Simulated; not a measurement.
# Cl2Sr4Te6Os2, r2SCAN: a self-consistent calculation at fixed positions

Program: an electronic-structure code (development build), plane waves with its own PAW datasets. The cell is a known structure type with other elements put in, at an estimated volume. It was generated, and needn't be a real material.

## Input

Lengths are in Å, energies in eV and positions fractional. Keys for the starting density, mixing and convergence are left out.

```yaml
crystal:
  lattice:
    - [4.63740028, 0.0, 0.0]
    - [0.0, 4.63740028, 0.0]
    - [0.0, 0.0, 16.89739585]
  atoms:
    - { symbol: Cl, position: [0.75, 0.75, 0.42522] }
    - { symbol: Cl, position: [0.25, 0.25, 0.57478] }
    - { symbol: Sr, position: [0.25, 0.25, 0.34513] }
    - { symbol: Sr, position: [0.75, 0.75, 0.65487] }
    - { symbol: Te, position: [0.75, 0.25, 0.23115] }
    - { symbol: Te, position: [0.25, 0.75, 0.23115] }
    - { symbol: Te, position: [0.25, 0.75, 0.76885] }
    - { symbol: Te, position: [0.75, 0.25, 0.76885] }
    - { symbol: Sr, position: [0.25, 0.25, 0.09641] }
    - { symbol: Sr, position: [0.75, 0.75, 0.90359] }
    - { symbol: Os, position: [0.75, 0.75, 0.20748] }
    - { symbol: Os, position: [0.25, 0.25, 0.79252] }
    - { symbol: Te, position: [0.75, 0.75, 0.07533] }
    - { symbol: Te, position: [0.25, 0.25, 0.92467] }
kpoints:
  mp_grid: { grid: [4, 4, 1], shift: [0.5, 0.5, 0.5] }
magnetization:
  spin_polarized: false
scf:
  occupations: { method: fermi_dirac, width: 0.1009 }
  lower_state_search: "off"
hamiltonian:
  pseudopotentials: { kind: paw }
  xc: r2scan
basis:
  ecutwfc: 500
```

## Result

- Free energy: -81153.9039 eV per cell, -5796.7074 eV per atom (its zero depends on the PAW datasets)
- Energy extrapolated to zero smearing: -81153.7484 eV per cell
- Valence electrons: 182
- k-points at the start of the run: 3
- Spin: not polarised

Electrons near each atom are the smooth valence density's integral over a sphere (radii in Å: Cl 1.28, Sr 1.40, Te 1.40, Os 1.40). The spheres may overlap, only waves up to 11 Å⁻¹ are summed, and the values aren't ionic charges.

| Atom | Electrons |
|---|---|
| Cl 1 | 6.16 |
| Cl 2 | 6.16 |
| Sr 3 | 8.10 |
| Sr 4 | 8.10 |
| Te 5 | 14.81 |
| Te 6 | 14.81 |
| Te 7 | 14.81 |
| Te 8 | 14.81 |
| Sr 9 | 8.15 |
| Sr 10 | 8.15 |
| Os 11 | 16.11 |
| Os 12 | 16.11 |
| Te 13 | 14.65 |
| Te 14 | 14.65 |

Long-wave Fourier components of the smooth valence density, as its integral over the cell times exp(-iG·r), in electrons:

| h k l | d, Å | Re | Im |
|---|---|---|---|
| 0 0 1 | 16.897 | 36.4 | 0.00 |
| 0 0 2 | 8.449 | -58.1 | 0.00 |
| 0 0 3 | 5.633 | -24.9 | 0.00 |
| 0 1 1 | 4.472 | 21.2 | 0.00 |
| 0 1 -1 | 4.472 | -21.2 | 0.00 |
| 1 0 1 | 4.472 | 21.2 | 0.00 |
| 1 0 -1 | 4.472 | -21.2 | 0.00 |
| 0 0 4 | 4.224 | 24.9 | 0.00 |
| 0 1 2 | 4.065 | 22.8 | 0.00 |
| 0 1 -2 | 4.065 | -22.8 | 0.00 |
| 1 0 2 | 4.065 | 22.8 | 0.00 |
| 1 0 -2 | 4.065 | -22.8 | 0.00 |
| 0 1 3 | 3.580 | 2.30 | 0.00 |
| 0 1 -3 | 3.580 | -2.30 | 0.00 |

This state isn't known to be the ground state.
